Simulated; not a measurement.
# Na2Au2O4, PBE: a self-consistent calculation at fixed positions

Program: an electronic-structure code (development build), plane waves with its own PAW datasets. The cell is strained, with displaced atoms. It was generated, and needn't be a real material.

## Input

Lengths are in Å, energies in eV and positions fractional. Keys for the starting density, mixing and convergence are left out.

```yaml
crystal:
  lattice:
    - [3.79962, -0.013398, 0.029743]
    - [1.919368, -5.950911, 0.071391]
    - [-0.043405, 0.056505, -5.599378]
  atoms:
    - { symbol: Na, position: [0.327394, 0.379657, 0.74908] }
    - { symbol: Na, position: [0.695488, 0.633402, 0.255659] }
    - { symbol: Au, position: [0.968725, 0.0588, 0.774146] }
    - { symbol: Au, position: [0.985918, 0.980327, 0.259408] }
    - { symbol: O, position: [0.125944, 0.756285, 0.999875] }
    - { symbol: O, position: [0.882543, 0.237108, 0.508204] }
    - { symbol: O, position: [0.882903, 0.249424, 0.993987] }
    - { symbol: O, position: [0.096798, 0.759318, 0.499599] }
kpoints:
  mp_grid: { grid: [5, 3, 3], shift: [0.0, 0.0, 0.5] }
magnetization:
  spin_polarized: false
scf:
  occupations: { method: fermi_dirac }
  lower_state_search: "off"
hamiltonian:
  pseudopotentials: { kind: paw }
  xc: pbe
basis:
  ecutwfc: 420
```

## Result

- Free energy: -31533.2763 eV per cell, -3941.6595 eV per atom (its zero depends on the PAW datasets)
- Energy extrapolated to zero smearing: -31533.2757 eV per cell
- Valence electrons: 80
- k-points at the start of the run: 23
- Spin: not polarised

Electrons near each atom are the smooth valence density's integral over a sphere (radii in Å: Na 1.40, Au 1.40, O 0.95). The spheres may overlap, only waves up to 11 Å⁻¹ are summed, and the values aren't ionic charges.

| Atom | Electrons |
|---|---|
| Na 1 | 8.36 |
| Na 2 | 8.35 |
| Au 3 | 18.98 |
| Au 4 | 18.34 |
| O 5 | 5.60 |
| O 6 | 5.72 |
| O 7 | 5.93 |
| O 8 | 5.62 |

Long-wave Fourier components of the smooth valence density, as its integral over the cell times exp(-iG·r), in electrons:

| h k l | d, Å | Re | Im |
|---|---|---|---|
| 0 1 0 | 5.943 | 21.4 | -3.31 |
| 0 0 1 | 5.598 | 1.15 | 0.31 |
| 0 1 -1 | 4.115 | -17.0 | 0.35 |
| 0 1 1 | 4.036 | 18.7 | -2.43 |
| 1 1 0 | 3.626 | 34.2 | 1.33 |
| 1 0 0 | 3.612 | 35.1 | 4.46 |
| 1 1 -1 | 3.072 | 9.09 | -2.68 |
| 1 0 -1 | 3.047 | -10.1 | 0.39 |
| 1 0 1 | 3.023 | 11.3 | -1.44 |
| 1 1 1 | 3.015 | -6.11 | 0.60 |
| 0 2 0 | 2.972 | 1.53 | -4.80 |
| 0 0 2 | 2.799 | -17.1 | 4.84 |
| 1 2 0 | 2.751 | 19.3 | -3.96 |
| 1 -1 0 | 2.733 | 21.1 | 4.73 |

This state isn't known to be the ground state.
